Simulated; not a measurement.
# PtK2Br6, r2SCAN: a self-consistent calculation at fixed positions

Program: an electronic-structure code (development build), plane waves with its own PAW datasets. The cell is disordered. It was generated, and needn't be a real material.

## Input

Lengths are in Å, energies in eV and positions fractional. Keys for the starting density, mixing and convergence are left out.

```yaml
crystal:
  lattice:
    - [6.673784, -0.132007, -0.978922]
    - [-0.681937, 7.413272, -0.280686]
    - [1.105755, -0.590713, 6.317339]
  atoms:
    - { symbol: Pt, position: [0.835303, 0.935228, 0.039232] }
    - { symbol: K, position: [0.512422, 0.538003, 0.820488] }
    - { symbol: K, position: [0.088354, 0.129391, 0.606077] }
    - { symbol: Br, position: [0.391778, 0.003945, 0.107705] }
    - { symbol: Br, position: [0.866191, 0.697248, 0.386707] }
    - { symbol: Br, position: [0.387304, 0.694265, 0.351347] }
    - { symbol: Br, position: [0.601318, 0.358103, 0.287316] }
    - { symbol: Br, position: [0.582447, 0.059344, 0.551456] }
    - { symbol: Br, position: [0.146923, 0.323973, 0.138311] }
kpoints:
  mp_grid: { grid: [3, 3, 3], shift: [0.0, 0.0, 0.0] }
magnetization:
  spin_polarized: false
scf:
  occupations: { method: fermi_dirac, width: 0.0762 }
  lower_state_search: "off"
hamiltonian:
  pseudopotentials: { kind: paw }
  xc: r2scan
basis:
  ecutwfc: 500
```

## Result

- Free energy: -32379.4894 eV per cell, -3597.7210 eV per atom (its zero depends on the PAW datasets)
- Energy extrapolated to zero smearing: -32379.3883 eV per cell
- Valence electrons: 78
- k-points at the start of the run: 14
- Spin: not polarised

Electrons near each atom are the smooth valence density's integral over a sphere (radii in Å: Pt 1.40, K 1.40, Br 1.40). The spheres may overlap, only waves up to 11 Å⁻¹ are summed, and the values aren't ionic charges.

| Atom | Electrons |
|---|---|
| Pt 1 | 16.49 |
| K 2 | 7.78 |
| K 3 | 7.79 |
| Br 4 | 5.90 |
| Br 5 | 5.91 |
| Br 6 | 5.92 |
| Br 7 | 5.91 |
| Br 8 | 5.99 |
| Br 9 | 5.95 |

Long-wave Fourier components of the smooth valence density, as the integral over the cell of the density times exp(-iG·r), in electrons:

| h k l | d, Å | Re | Im |
|---|---|---|---|
| 0 1 0 | 7.334 | 14.0 | 1.60 |
| 1 0 0 | 6.709 | -4.29 | 9.05 |
| 0 0 1 | 6.373 | 6.34 | -12.8 |
| 1 -1 0 | 5.221 | 19.9 | 8.98 |
| 0 1 -1 | 5.188 | 4.38 | 3.92 |
| 1 1 0 | 4.718 | 2.23 | 6.45 |
| 1 0 1 | 4.654 | 5.15 | 5.18 |
| 1 0 -1 | 4.587 | 1.76 | 7.33 |
| 0 1 1 | 4.505 | 10.3 | 2.75 |
| 1 -1 1 | 4.281 | 8.48 | 13.9 |
| 1 1 -1 | 3.948 | -5.63 | 5.11 |
| 1 -1 -1 | 3.833 | 12.2 | 2.46 |
| 0 2 0 | 3.667 | 11.0 | -0.19 |
| 1 1 1 | 3.653 | 5.95 | 15.8 |

This state isn't known to be the ground state.
